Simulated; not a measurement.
# La2Si4Al2, a composed functional: a self-consistent calculation at fixed positions

Program: an electronic-structure code (development build), plane waves with its own PAW datasets. The cell is strained, with displaced atoms. It was generated, and needn't be a real material.

## Input

Lengths are in Å, energies in eV and positions fractional. Keys for the starting density, mixing and convergence are left out.

```yaml
crystal:
  lattice:
    - [2.119613, 3.644888, 0.11485]
    - [-2.203375, 3.693248, 0.040151]
    - [0.203605, 0.243923, 11.289057]
  atoms:
    - { symbol: La, position: [0.051798, 0.974986, 0.18803] }
    - { symbol: La, position: [0.050944, 0.973768, 0.822378] }
    - { symbol: Si, position: [0.361456, 0.297411, 0.992811] }
    - { symbol: Si, position: [0.659891, 0.658184, 0.013464] }
    - { symbol: Si, position: [0.334203, 0.33176, 0.357164] }
    - { symbol: Si, position: [0.71946, 0.658568, 0.641664] }
    - { symbol: Al, position: [0.376473, 0.297471, 0.578269] }
    - { symbol: Al, position: [0.67615, 0.694678, 0.409155] }
kpoints:
  mp_grid: { grid: [5, 5, 2], shift: [0.0, 0.5, 0.0] }
magnetization:
  spin_polarized: false
scf:
  occupations: { method: fermi_dirac, width: 0.0537 }
  lower_state_search: "off"
hamiltonian:
  pseudopotentials: { kind: paw }
  xc: { exchange: r2scan, correlation: pbesol }
basis:
  ecutwfc: 500
```

## Result

- Free energy: -16204.3195 eV per cell, -2025.5399 eV per atom (its zero depends on the PAW datasets)
- Energy extrapolated to zero smearing: -16204.3097 eV per cell
- Valence electrons: 44
- k-points at the start of the run: 26
- Spin: not polarised

Electrons near each atom are the smooth valence density's integral over a sphere (radii in Å: La 1.40, Si 1.40, Al 1.40). The spheres may overlap, only waves up to 11 Å⁻¹ are summed, and the values aren't ionic charges.

| Atom | Electrons |
|---|---|
| La 1 | 8.24 |
| La 2 | 8.20 |
| Si 3 | 3.46 |
| Si 4 | 3.46 |
| Si 5 | 3.54 |
| Si 6 | 3.44 |
| Al 7 | 2.07 |
| Al 8 | 2.08 |

Long-wave Fourier components of the smooth valence density, as the integral over the cell of the density times exp(-iG·r), in electrons:

| h k l | d, Å | Re | Im |
|---|---|---|---|
| 0 0 1 | 11.276 | 6.40 | -0.62 |
| 0 0 2 | 5.638 | -4.28 | 0.57 |
| 0 1 0 | 3.761 | 6.74 | 1.49 |
| 0 0 3 | 3.759 | -3.63 | 0.91 |
| 1 0 0 | 3.684 | 5.61 | -2.89 |
| 1 1 0 | 3.666 | 5.51 | -1.41 |
| 0 1 -1 | 3.578 | 5.73 | 0.69 |
| 0 1 1 | 3.558 | 3.15 | 0.44 |
| 1 0 1 | 3.557 | 1.97 | -1.24 |
| 1 1 1 | 3.531 | 5.77 | -1.41 |
| 1 0 -1 | 3.449 | 5.01 | -1.62 |
| 1 1 -1 | 3.443 | 3.52 | -0.84 |
| 1 0 2 | 3.161 | -5.10 | 1.95 |
| 0 1 -2 | 3.142 | -7.96 | -1.61 |

This state isn't known to be the ground state.
